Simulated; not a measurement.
# As11Pb3, r2SCAN: a self-consistent calculation at fixed positions

Program: an electronic-structure code (development build), plane waves with its own PAW datasets. The cell is a slab in vacuum. It was generated, and needn't be a real material.

## Input

Lengths are in Å, energies in eV and positions fractional. Keys for the starting density, mixing and convergence are left out.

```yaml
crystal:
  lattice:
    - [7.095597, 0.0, 0.0]
    - [3.29577, 7.300393, 0.0]
    - [0.0, 0.0, 23.64370776]
  atoms:
    - { symbol: As, position: [0.617582, 0.819978, 0.42772221] }
    - { symbol: As, position: [0.67078, 0.553344, 0.57824141] }
    - { symbol: As, position: [0.532147, 0.776697, 0.64049632] }
    - { symbol: As, position: [0.371506, 0.111496, 0.48913604] }
    - { symbol: Pb, position: [0.166789, 0.003823, 0.56849143] }
    - { symbol: As, position: [0.123282, 0.267569, 0.42949311] }
    - { symbol: As, position: [0.334635, 0.775848, 0.42795187] }
    - { symbol: As, position: [0.457789, 0.494181, 0.5561086] }
    - { symbol: Pb, position: [0.96854, 0.567887, 0.47920189] }
    - { symbol: Pb, position: [0.978138, 0.03541, 0.35950368] }
    - { symbol: As, position: [0.536823, 0.450127, 0.39348992] }
    - { symbol: As, position: [0.647045, 0.193679, 0.47827357] }
    - { symbol: As, position: [0.157068, 0.726636, 0.50938462] }
    - { symbol: As, position: [0.96252, 0.323466, 0.63081196] }
kpoints:
  mp_grid: { grid: [3, 3, 1], shift: [0.0, 0.5, 0.0] }
magnetization:
  spin_polarized: false
scf:
  occupations: { method: fermi_dirac, width: 0.014 }
  lower_state_search: "off"
hamiltonian:
  pseudopotentials: { kind: paw }
  xc: r2scan
efield:
  axis: 3
  dipole_correction: true
basis:
  ecutwfc: 500
```

## Result

- Free energy: -89259.7591 eV per cell, -6375.6971 eV per atom (its zero depends on the PAW datasets)
- Energy extrapolated to zero smearing: -89259.7548 eV per cell
- Valence electrons: 207
- k-points at the start of the run: 5
- Spin: not polarised

Electrons near each atom are the smooth valence density's integral over a sphere (radii in Å: As 1.40, Pb 1.40). The spheres may overlap, only waves up to 11 Å⁻¹ are summed, and the values aren't ionic charges.

| Atom | Electrons |
|---|---|
| As 1 | 14.14 |
| As 2 | 15.21 |
| As 3 | 13.98 |
| As 4 | 14.39 |
| Pb 5 | 12.04 |
| As 6 | 14.25 |
| As 7 | 14.32 |
| As 8 | 14.95 |
| Pb 9 | 12.30 |
| Pb 10 | 11.84 |
| As 11 | 13.77 |
| As 12 | 13.89 |
| As 13 | 14.43 |
| As 14 | 13.80 |

Long-wave Fourier components of the smooth valence density, as its integral over the cell times exp(-iG·r), in electrons:

| h k l | d, Å | Re | Im |
|---|---|---|---|
| 0 0 1 | 23.644 | -178 | -2.92 |
| 0 0 2 | 11.822 | 107 | 8.65 |
| 0 0 3 | 7.881 | -32.4 | -16.9 |
| 0 1 0 | 7.300 | -11.1 | 7.13 |
| 0 1 1 | 6.976 | 5.70 | -18.6 |
| 0 1 -1 | 6.976 | 15.7 | 6.09 |
| 1 0 0 | 6.467 | -20.8 | -11.2 |
| 1 1 0 | 6.294 | 17.7 | -45.9 |
| 1 0 1 | 6.238 | 15.0 | 11.0 |
| 1 0 -1 | 6.238 | 24.5 | 16.1 |
| 0 1 2 | 6.212 | -2.37 | 22.0 |
| 0 1 -2 | 6.212 | -14.3 | -13.9 |
| 1 1 1 | 6.082 | 6.93 | 24.5 |
| 1 1 -1 | 6.082 | -32.7 | 40.4 |

This state isn't known to be the ground state.
